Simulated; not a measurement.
# Se6Mn2Er2, PBE: a self-consistent calculation at fixed positions

Program: an electronic-structure code (development build), plane waves with its own PAW datasets. The cell is a known structure type with other elements put in, at an estimated volume. It was generated, and needn't be a real material.

## Input

Lengths are in Å, energies in eV and positions fractional. Keys for the starting density, mixing and convergence are left out.

```yaml
crystal:
  lattice:
    - [3.93191916, 0.0, 0.0]
    - [1.96595958, -6.35398618, 0.0]
    - [0.0, 0.0, -9.1501396]
  atoms:
    - { symbol: Se, position: [0.08702, 0.82596, 0.75] }
    - { symbol: Se, position: [0.91298, 0.17404, 0.25] }
    - { symbol: Mn, position: [0.0, 0.0, 0.0] }
    - { symbol: Mn, position: [0.0, 0.0, 0.5] }
    - { symbol: Er, position: [0.74949, 0.50102, 0.75] }
    - { symbol: Er, position: [0.25051, 0.49898, 0.25] }
    - { symbol: Se, position: [0.35334, 0.29332, 0.93962] }
    - { symbol: Se, position: [0.64666, 0.70668, 0.43962] }
    - { symbol: Se, position: [0.64666, 0.70668, 0.06038] }
    - { symbol: Se, position: [0.35334, 0.29332, 0.56038] }
kpoints:
  mp_grid: { grid: [5, 3, 2], shift: [0.0, 0.5, 0.5] }
magnetization:
  spin_polarized: true
scf:
  occupations: { method: fermi_dirac }
hamiltonian:
  pseudopotentials: { kind: paw }
  xc: pbe
basis:
  ecutwfc: 420
```

## Result

- Free energy: -64796.8783 eV per cell, -6479.6878 eV per atom (its zero depends on the PAW datasets)
- Energy extrapolated to zero smearing: -64796.7480 eV per cell
- Valence electrons: 170
- k-points at the start of the run: 15 (the crystal's symmetry wasn't imposed)
- Spin: collinear
- Total spin moment of the cell: about -2.1 μB

Electrons near each atom are the smooth valence density's integral over a sphere (radii in Å: Se 1.40, Mn 1.40, Er 1.40). The spheres may overlap, only waves up to 11 Å⁻¹ are summed, and the values aren't ionic charges. The spin moments are the program's own, from other spheres that don't overlap.

| Atom | Electrons | Spin moment, μB |
|---|---|---|
| Se 1 | 15.08 | 0.08 |
| Se 2 | 15.08 | 0.08 |
| Mn 3 | 13.96 | -3.78 |
| Mn 4 | 13.96 | -3.78 |
| Er 5 | 19.86 | 2.64 |
| Er 6 | 19.86 | 2.64 |
| Se 7 | 14.98 | 0.10 |
| Se 8 | 14.98 | 0.10 |
| Se 9 | 14.98 | 0.10 |
| Se 10 | 14.98 | 0.10 |

Long-wave Fourier components of the smooth valence density, as its integral over the cell times exp(-iG·r), in electrons:

| h k l | d, Å | Re | Im |
|---|---|---|---|
| 0 1 0 | 6.354 | -14.2 | 0.00 |
| 0 1 1 | 5.219 | -5.18 | 0.00 |
| 0 1 -1 | 5.219 | 5.18 | 0.00 |
| 0 0 2 | 4.575 | 1.30 | 0.00 |
| 1 0 0 | 3.756 | 14.0 | 0.00 |
| 1 1 0 | 3.756 | 14.0 | 0.00 |
| 0 1 2 | 3.713 | 34.5 | 0.00 |
| 0 1 -2 | 3.713 | 34.5 | 0.00 |
| 1 0 1 | 3.475 | -5.02 | 0.00 |
| 1 0 -1 | 3.475 | 5.02 | 0.00 |
| 1 1 1 | 3.475 | 5.03 | 0.00 |
| 1 1 -1 | 3.475 | -5.03 | 0.00 |
| 0 2 0 | 3.177 | -0.49 | 0.00 |
| 0 2 1 | 3.001 | -25.7 | 0.00 |

This state isn't known to be the ground state. An open f shell has many self-consistent states, and a run often ends in a higher one.
